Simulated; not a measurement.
# As2Li6, PBE: a self-consistent calculation at fixed positions

Program: an electronic-structure code (development build), plane waves with its own PAW datasets. The cell is a slab in vacuum. It was generated, and needn't be a real material.

## Input

Lengths are in Å, energies in eV and positions fractional. Keys for the starting density, mixing and convergence are left out.

```yaml
crystal:
  lattice:
    - [4.381161, 0.0, 0.0]
    - [0.055483, -7.806849, 0.0]
    - [0.0, 0.0, 17.85470125]
  atoms:
    - { symbol: As, position: [0.412812, 0.253058, 0.4318036] }
    - { symbol: As, position: [0.934209, 0.764994, 0.5006931] }
    - { symbol: Li, position: [0.424082, 0.281777, 0.56937679] }
    - { symbol: Li, position: [0.421082, 0.782691, 0.57047773] }
    - { symbol: Li, position: [0.412227, 0.602712, 0.43399111] }
    - { symbol: Li, position: [0.921257, 0.10296, 0.49976619] }
    - { symbol: Li, position: [0.402057, 0.909527, 0.42952227] }
    - { symbol: Li, position: [0.92813, 0.412469, 0.50365392] }
kpoints:
  mp_grid: { grid: [4, 3, 1], shift: [0.0, 0.5, 0.0] }
magnetization:
  spin_polarized: false
scf:
  occupations: { method: fermi_dirac }
hamiltonian:
  pseudopotentials: { kind: paw }
  xc: pbe
basis:
  ecutwfc: 420
efield:
  axis: 3
  dipole_correction: true
```

## Result

- Free energy: -10942.3436 eV per cell, -1367.7929 eV per atom (its zero depends on the PAW datasets)
- Energy extrapolated to zero smearing: -10942.3105 eV per cell
- Valence electrons: 48
- k-points at the start of the run: 7
- Spin: not polarised

Electrons near each atom are the smooth valence density's integral over a sphere (radii in Å: As 1.40, Li 1.40). The spheres may overlap, only waves up to 11 Å⁻¹ are summed, and the values aren't ionic charges.

| Atom | Electrons |
|---|---|
| As 1 | 13.91 |
| As 2 | 14.04 |
| Li 3 | 2.57 |
| Li 4 | 2.61 |
| Li 5 | 2.56 |
| Li 6 | 2.68 |
| Li 7 | 2.59 |
| Li 8 | 2.65 |

Long-wave Fourier components of the smooth valence density, as its integral over the cell times exp(-iG·r), in electrons:

| h k l | d, Å | Re | Im |
|---|---|---|---|
| 0 0 1 | 17.855 | -44.9 | -6.06 |
| 0 0 2 | 8.927 | 36.5 | 10.6 |
| 0 1 0 | 7.807 | 1.05 | -0.09 |
| 0 1 1 | 7.153 | -5.84 | -0.97 |
| 0 1 -1 | 7.153 | 3.78 | -0.94 |
| 0 0 3 | 5.952 | -25.4 | -12.6 |
| 0 1 2 | 5.877 | 9.33 | 3.71 |
| 0 1 -2 | 5.877 | -7.39 | 3.68 |
| 0 1 3 | 4.733 | -10.8 | -7.21 |
| 0 1 -3 | 4.733 | 9.00 | -7.22 |
| 0 0 4 | 4.464 | 14.3 | 11.9 |
| 1 0 0 | 4.381 | -2.50 | -3.78 |
| 1 0 1 | 4.255 | -1.86 | 7.16 |
| 1 0 -1 | 4.255 | 3.79 | -1.52 |

This state isn't known to be the ground state.
